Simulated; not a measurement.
# Cl2Te2Ge2, r2SCAN: a self-consistent calculation at fixed positions

Program: an electronic-structure code (development build), plane waves with its own PAW datasets. The cell is a known structure type with other elements put in, then strained and with its atoms displaced. It was generated, and needn't be a real material.

## Input

Lengths are in Å, energies in eV and positions fractional. Keys for the starting density, mixing and convergence are left out.

```yaml
crystal:
  lattice:
    - [4.057385, 0.020929, -0.020717]
    - [0.020929, 4.05423, 0.092969]
    - [-0.046519, 0.208756, 8.744448]
  atoms:
    - { symbol: Cl, position: [0.995301, 0.507027, 0.241813] }
    - { symbol: Cl, position: [0.501419, 0.984536, 0.757933] }
    - { symbol: Te, position: [0.027621, 0.485402, 0.631549] }
    - { symbol: Te, position: [0.518278, 0.986024, 0.379928] }
    - { symbol: Ge, position: [0.995922, 0.999381, 0.995136] }
    - { symbol: Ge, position: [0.497897, 0.515843, 0.998305] }
kpoints:
  mp_grid: { grid: [5, 5, 2], shift: [0.0, 0.5, 0.5] }
magnetization:
  spin_polarized: false
scf:
  occupations: { method: fermi_dirac }
  lower_state_search: "off"
hamiltonian:
  pseudopotentials: { kind: paw }
  xc: r2scan
basis:
  ecutwfc: 500
```

## Result

- Free energy: -24759.5518 eV per cell, -4126.5920 eV per atom (its zero depends on the PAW datasets)
- Energy extrapolated to zero smearing: -24759.4681 eV per cell
- Valence electrons: 74
- k-points at the start of the run: 25
- Spin: not polarised

Electrons near each atom are the smooth valence density's integral over a sphere (radii in Å: Cl 1.28, Te 1.40, Ge 1.40). The spheres may overlap, only waves up to 11 Å⁻¹ are summed, and the values aren't ionic charges.

| Atom | Electrons |
|---|---|
| Cl 1 | 6.17 |
| Cl 2 | 6.19 |
| Te 3 | 13.85 |
| Te 4 | 13.80 |
| Ge 5 | 12.49 |
| Ge 6 | 12.49 |

Long-wave Fourier components of the smooth valence density, as its integral over the cell times exp(-iG·r), in electrons:

| h k l | d, Å | Re | Im |
|---|---|---|---|
| 0 0 1 | 8.737 | 6.18 | 1.28 |
| 0 0 2 | 4.369 | 12.6 | 0.94 |
| 1 0 0 | 4.057 | -0.09 | -0.35 |
| 0 1 0 | 4.051 | 0.02 | 1.78 |
| 0 1 1 | 3.743 | 0.63 | -5.34 |
| 1 0 -1 | 3.695 | -1.70 | -6.21 |
| 1 0 1 | 3.665 | 2.91 | 7.20 |
| 0 1 -1 | 3.611 | -1.64 | 7.50 |
| 0 1 2 | 3.042 | -0.31 | 20.4 |
| 1 0 -2 | 2.989 | 1.31 | 18.8 |
| 1 0 2 | 2.957 | -3.96 | -18.3 |
| 0 0 3 | 2.912 | 30.8 | -0.21 |
| 0 1 -2 | 2.903 | 2.99 | -18.4 |
| 1 1 0 | 2.882 | -6.00 | 0.20 |

This state isn't known to be the ground state.
